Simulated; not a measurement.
# Pb2Sb2O3Cl2, r2SCAN: a self-consistent calculation at fixed positions

Program: an electronic-structure code (development build), plane waves with its own PAW datasets. The cell is a crystal's, with a point defect. It was generated, and needn't be a real material.

## Input

Lengths are in Å, energies in eV and positions fractional. Keys for the starting density, mixing and convergence are left out.

```yaml
crystal:
  lattice:
    - [5.668732, 0.094213, -0.135917]
    - [2.731418, -6.267969, 0.062888]
    - [0.132157, 0.116431, -5.422769]
  atoms:
    - { symbol: Pb, position: [0.413853, 0.223073, 0.732273] }
    - { symbol: Pb, position: [0.591878, 0.756816, 0.2873] }
    - { symbol: Sb, position: [0.081103, 0.82831, 0.757321] }
    - { symbol: Sb, position: [0.940638, 0.147029, 0.263012] }
    - { symbol: O, position: [0.780043, 0.988673, 0.497065] }
    - { symbol: O, position: [0.786575, 0.991075, 0.986701] }
    - { symbol: O, position: [0.211121, 0.015795, 0.515303] }
    - { symbol: Cl, position: [0.736131, 0.511909, 0.754127] }
    - { symbol: Cl, position: [0.249682, 0.477196, 0.264006] }
kpoints:
  mp_grid: { grid: [4, 3, 4], shift: [0.5, 0.5, 0.0] }
magnetization:
  spin_polarized: false
scf:
  occupations: { method: fermi_dirac, width: 0.0106 }
  lower_state_search: "off"
hamiltonian:
  pseudopotentials: { kind: paw }
  xc: r2scan
total_charge: 2
basis:
  ecutwfc: 500
```

## Result

- Free energy: -40730.6968 eV per cell, -4525.6330 eV per atom (its zero depends on the PAW datasets)
- Energy extrapolated to zero smearing: -40730.6968 eV per cell
- Valence electrons: 88
- k-points at the start of the run: 24
- Spin: not polarised

Electrons near each atom are the smooth valence density's integral over a sphere (radii in Å: Pb 1.40, Sb 1.40, O 0.95, Cl 1.28). The spheres may overlap, only waves up to 11 Å⁻¹ are summed, and the values aren't ionic charges.

| Atom | Electrons |
|---|---|
| Pb 1 | 11.69 |
| Pb 2 | 11.66 |
| Sb 3 | 12.92 |
| Sb 4 | 12.87 |
| O 5 | 5.66 |
| O 6 | 5.65 |
| O 7 | 5.69 |
| Cl 8 | 6.08 |
| Cl 9 | 6.09 |

Long-wave Fourier components of the smooth valence density, as its integral over the cell times exp(-iG·r), in electrons:

| h k l | d, Å | Re | Im |
|---|---|---|---|
| 0 1 0 | 6.308 | 20.9 | 0.93 |
| 0 0 1 | 5.415 | -10.1 | 1.21 |
| 1 0 0 | 5.227 | 6.31 | 4.30 |
| 1 1 0 | 5.106 | 8.44 | 5.06 |
| 0 1 -1 | 4.195 | -5.23 | -0.17 |
| 0 1 1 | 4.028 | -5.86 | 1.01 |
| 1 0 1 | 3.880 | 10.6 | 3.17 |
| 1 1 1 | 3.764 | -14.3 | 6.20 |
| 1 1 -1 | 3.667 | 16.5 | 5.97 |
| 1 0 -1 | 3.652 | -7.91 | 5.38 |
| 1 -1 0 | 3.428 | 15.2 | 4.10 |
| 1 2 0 | 3.326 | 14.1 | 6.38 |
| 0 2 0 | 3.154 | -1.77 | -2.40 |
| 1 -1 1 | 2.981 | 34.3 | -1.21 |

This state isn't known to be the ground state.
